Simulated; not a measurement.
# Ni6Ta2Sn6Y2, PBE: a self-consistent calculation at fixed positions

Program: an electronic-structure code (development build), plane waves with its own PAW datasets. The cell is a stack of two films. It was generated, and needn't be a real material.

## Input

Lengths are in Å, energies in eV and positions fractional. Keys for the starting density, mixing and convergence are left out.

```yaml
crystal:
  lattice:
    - [4.137441, -0.004911, -0.008088]
    - [0.004911, -4.158251, -0.023132]
    - [-0.035732, 0.102197, 18.278798]
  atoms:
    - { symbol: Ni, position: [0.885825, 0.357473, 0.12949] }
    - { symbol: Ni, position: [0.875114, 0.274929, 0.274779] }
    - { symbol: Ni, position: [0.890694, 0.787374, 0.038149] }
    - { symbol: Ni, position: [0.896911, 0.825505, 0.196289] }
    - { symbol: Ni, position: [0.315894, 0.321511, 0.033562] }
    - { symbol: Ni, position: [0.319233, 0.242122, 0.195054] }
    - { symbol: Ta, position: [0.357673, 0.718798, 0.121182] }
    - { symbol: Ta, position: [0.340661, 0.837102, 0.29266] }
    - { symbol: Sn, position: [0.617112, 0.937525, 0.418453] }
    - { symbol: Sn, position: [0.592908, 0.032087, 0.726937] }
    - { symbol: Sn, position: [0.614505, 0.510988, 0.559769] }
    - { symbol: Sn, position: [0.59031, 0.488613, 0.883979] }
    - { symbol: Sn, position: [0.141539, 0.997888, 0.579746] }
    - { symbol: Sn, position: [0.082877, 0.929541, 0.884707] }
    - { symbol: "Y", position: [0.078992, 0.44321, 0.412971] }
    - { symbol: "Y", position: [0.096836, 0.482792, 0.728287] }
kpoints:
  mp_grid: { grid: [4, 4, 1], shift: [0.0, 0.5, 0.5] }
magnetization:
  spin_polarized: false
scf:
  occupations: { method: fermi_dirac, width: 0.0863 }
  lower_state_search: "off"
hamiltonian:
  pseudopotentials: { kind: paw }
  xc: pbe
basis:
  ecutwfc: 420
```

## Result

- Free energy: -98743.3321 eV per cell, -6171.4583 eV per atom (its zero depends on the PAW datasets)
- Energy extrapolated to zero smearing: -98743.1793 eV per cell
- Valence electrons: 240
- k-points at the start of the run: 8
- Spin: not polarised

Electrons near each atom are the smooth valence density's integral over a sphere (radii in Å: Ni 1.38, Ta 1.40, Sn 1.40, Y 1.40). The spheres may overlap, only waves up to 11 Å⁻¹ are summed, and the values aren't ionic charges.

| Atom | Electrons |
|---|---|
| Ni 1 | 18.01 |
| Ni 2 | 17.68 |
| Ni 3 | 17.48 |
| Ni 4 | 18.09 |
| Ni 5 | 17.51 |
| Ni 6 | 18.15 |
| Ta 7 | 11.50 |
| Ta 8 | 11.14 |
| Sn 9 | 12.57 |
| Sn 10 | 12.40 |
| Sn 11 | 12.29 |
| Sn 12 | 12.29 |
| Sn 13 | 12.31 |
| Sn 14 | 12.28 |
| Y 15 | 9.10 |
| Y 16 | 9.01 |

Long-wave Fourier components of the smooth valence density, as its integral over the cell times exp(-iG·r), in electrons:

| h k l | d, Å | Re | Im |
|---|---|---|---|
| 0 0 1 | 18.278 | 33.2 | -51.4 |
| 0 0 2 | 9.139 | -14.1 | -35.4 |
| 0 0 3 | 6.093 | -17.8 | 2.44 |
| 0 0 4 | 4.569 | -0.28 | -0.22 |
| 0 1 0 | 4.158 | 0.32 | -8.56 |
| 1 0 0 | 4.137 | 18.8 | 1.97 |
| 0 1 -1 | 4.064 | -1.59 | -1.91 |
| 0 1 1 | 4.045 | -23.2 | 1.32 |
| 1 0 -1 | 4.039 | 12.0 | 13.6 |
| 1 0 1 | 4.032 | 16.6 | -25.6 |
| 0 1 -2 | 3.801 | -5.28 | 7.71 |
| 1 0 -2 | 3.775 | -2.10 | 7.01 |
| 0 1 2 | 3.769 | -20.0 | 22.7 |
| 1 0 2 | 3.764 | -12.4 | -16.1 |

This state isn't known to be the ground state.
